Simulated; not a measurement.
# ErF6Cs2Tl, PBE: a self-consistent calculation at fixed positions

Program: an electronic-structure code (development build), plane waves with its own PAW datasets. The cell is disordered. It was generated, and needn't be a real material.

## Input

Lengths are in Å, energies in eV and positions fractional. Keys for the starting density, mixing and convergence are left out.

```yaml
crystal:
  lattice:
    - [6.126511, 0.080425, -0.759061]
    - [0.289319, 6.31968, -0.141111]
    - [-0.646885, 0.285532, 5.557024]
  atoms:
    - { symbol: Er, position: [0.735735, 0.425928, 0.193578] }
    - { symbol: F, position: [0.319312, 0.428974, 0.084967] }
    - { symbol: F, position: [0.489054, 0.977262, 0.563487] }
    - { symbol: F, position: [0.658099, 0.758744, 0.917182] }
    - { symbol: F, position: [0.837061, 0.354529, 0.75743] }
    - { symbol: F, position: [0.088257, 0.304532, 0.0848] }
    - { symbol: F, position: [0.753115, 0.756962, 0.43121] }
    - { symbol: Cs, position: [0.339173, 0.413572, 0.591674] }
    - { symbol: Cs, position: [0.259331, 0.879516, 0.07379] }
    - { symbol: Tl, position: [0.966522, 0.032201, 0.496196] }
kpoints:
  mp_grid: { grid: [3, 3, 4], shift: [0.5, 0.5, 0.5] }
magnetization:
  spin_polarized: false
scf:
  occupations: { method: fermi_dirac }
  lower_state_search: "off"
hamiltonian:
  pseudopotentials: { kind: paw }
  xc: pbe
basis:
  ecutwfc: 420
```

## Result

- Free energy: -39724.4277 eV per cell, -3972.4428 eV per atom (its zero depends on the PAW datasets)
- Energy extrapolated to zero smearing: -39724.0876 eV per cell
- Valence electrons: 95
- k-points at the start of the run: 18
- Spin: not polarised

Electrons near each atom are the smooth valence density's integral over a sphere (radii in Å: Er 1.40, F 0.96, Cs 1.40, Tl 1.40). The spheres may overlap, only waves up to 11 Å⁻¹ are summed, and the values aren't ionic charges.

| Atom | Electrons |
|---|---|
| Er 1 | 19.77 |
| F 2 | 6.69 |
| F 3 | 6.61 |
| F 4 | 6.61 |
| F 5 | 6.62 |
| F 6 | 6.66 |
| F 7 | 6.66 |
| Cs 8 | 6.72 |
| Cs 9 | 6.71 |
| Tl 10 | 11.21 |

Long-wave Fourier components of the smooth valence density, as its integral over the cell times exp(-iG·r), in electrons:

| h k l | d, Å | Re | Im |
|---|---|---|---|
| 0 1 0 | 6.311 | -12.5 | -9.76 |
| 1 0 0 | 5.986 | 0.90 | 17.3 |
| 0 0 1 | 5.440 | 1.71 | -13.9 |
| 1 0 -1 | 4.608 | -9.03 | -2.56 |
| 1 1 0 | 4.500 | 1.08 | -21.7 |
| 0 1 1 | 4.202 | -24.6 | 8.58 |
| 1 -1 0 | 4.201 | 7.88 | 0.36 |
| 0 1 -1 | 4.043 | -15.3 | -16.9 |
| 1 1 -1 | 3.757 | 7.43 | -4.17 |
| 1 -1 -1 | 3.687 | 6.32 | 0.93 |
| 1 0 1 | 3.620 | 3.80 | -6.80 |
| 1 1 1 | 3.236 | -7.07 | -16.5 |
| 0 2 0 | 3.156 | 9.21 | 31.4 |
| 1 -1 1 | 3.052 | -15.2 | -3.89 |

This state isn't known to be the ground state.
